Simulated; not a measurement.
# RbBH4O4YClBi2, PBE: a self-consistent calculation at fixed positions

Program: an electronic-structure code (development build), plane waves with its own PAW datasets. The cell is a stack of two films. It was generated, and needn't be a real material.

## Input

Lengths are in Å, energies in eV and positions fractional. Keys for the starting density, mixing and convergence are left out.

```yaml
crystal:
  lattice:
    - [3.77326, 0.003233, 0.009122]
    - [0.003317, 3.874857, -0.0215]
    - [0.031799, -0.07306, 13.161186]
  atoms:
    - { symbol: Rb, position: [0.070905, 0.110324, 0.245773] }
    - { symbol: B, position: [0.520651, 0.593008, 0.099035] }
    - { symbol: H, position: [0.284987, 0.790934, 0.093922] }
    - { symbol: H, position: [0.790649, 0.778389, 0.099534] }
    - { symbol: H, position: [0.552003, 0.418382, 0.042354] }
    - { symbol: H, position: [0.551667, 0.462064, 0.170981] }
    - { symbol: O, position: [0.642757, 0.011469, 0.804808] }
    - { symbol: O, position: [0.128853, 0.500868, 0.804307] }
    - { symbol: O, position: [0.644766, 0.024133, 0.335102] }
    - { symbol: O, position: [0.145013, 0.508558, 0.341597] }
    - { symbol: "Y", position: [0.119427, 0.014805, 0.915383] }
    - { symbol: Cl, position: [0.123991, 0.998365, 0.571895] }
    - { symbol: Bi, position: [0.623831, 0.518126, 0.721955] }
    - { symbol: Bi, position: [0.634425, 0.511449, 0.428701] }
kpoints:
  mp_grid: { grid: [5, 5, 2], shift: [0.0, 0.0, 0.5] }
magnetization:
  spin_polarized: false
scf:
  occupations: { method: fermi_dirac, width: 0.052 }
  lower_state_search: "off"
hamiltonian:
  pseudopotentials: { kind: paw }
  xc: pbe
total_charge: 2
basis:
  ecutwfc: 420
```

## Result

- Free energy: -35491.4881 eV per cell, -2535.1063 eV per atom (its zero depends on the PAW datasets)
- Energy extrapolated to zero smearing: -35491.4598 eV per cell
- Valence electrons: 86
- k-points at the start of the run: 25
- Spin: not polarised

Electrons near each atom are the smooth valence density's integral over a sphere (radii in Å: Rb 1.40, B 1.15, H 0.66, O 0.95, Y 1.40, Cl 1.28, Bi 1.40). The spheres may overlap, only waves up to 11 Å⁻¹ are summed, and the values aren't ionic charges.

| Atom | Electrons |
|---|---|
| Rb 1 | 7.88 |
| B 2 | 3.90 |
| H 3 | 0.79 |
| H 4 | 0.72 |
| H 5 | 0.94 |
| H 6 | 0.86 |
| O 7 | 5.66 |
| O 8 | 5.67 |
| O 9 | 5.55 |
| O 10 | 5.60 |
| Y 11 | 8.60 |
| Cl 12 | 6.08 |
| Bi 13 | 12.67 |
| Bi 14 | 12.60 |

Long-wave Fourier components of the smooth valence density, as its integral over the cell times exp(-iG·r), in electrons:

| h k l | d, Å | Re | Im |
|---|---|---|---|
| 0 0 1 | 13.161 | -9.26 | 4.73 |
| 0 0 2 | 6.580 | -15.6 | 19.9 |
| 0 0 3 | 4.387 | 0.97 | -11.9 |
| 0 1 0 | 3.875 | -6.76 | -0.95 |
| 1 0 0 | 3.773 | -3.47 | 4.92 |
| 0 1 -1 | 3.728 | 12.6 | 2.86 |
| 0 1 1 | 3.706 | 7.14 | -2.14 |
| 1 0 1 | 3.632 | 3.46 | -10.1 |
| 1 0 -1 | 3.622 | 7.19 | -5.11 |
| 0 1 -2 | 3.355 | 0.73 | 3.53 |
| 0 1 2 | 3.323 | 6.08 | 3.13 |
| 0 0 4 | 3.290 | -0.94 | -3.43 |
| 1 0 2 | 3.280 | -0.35 | -1.73 |
| 1 0 -2 | 3.266 | 2.03 | -5.27 |

This state isn't known to be the ground state.
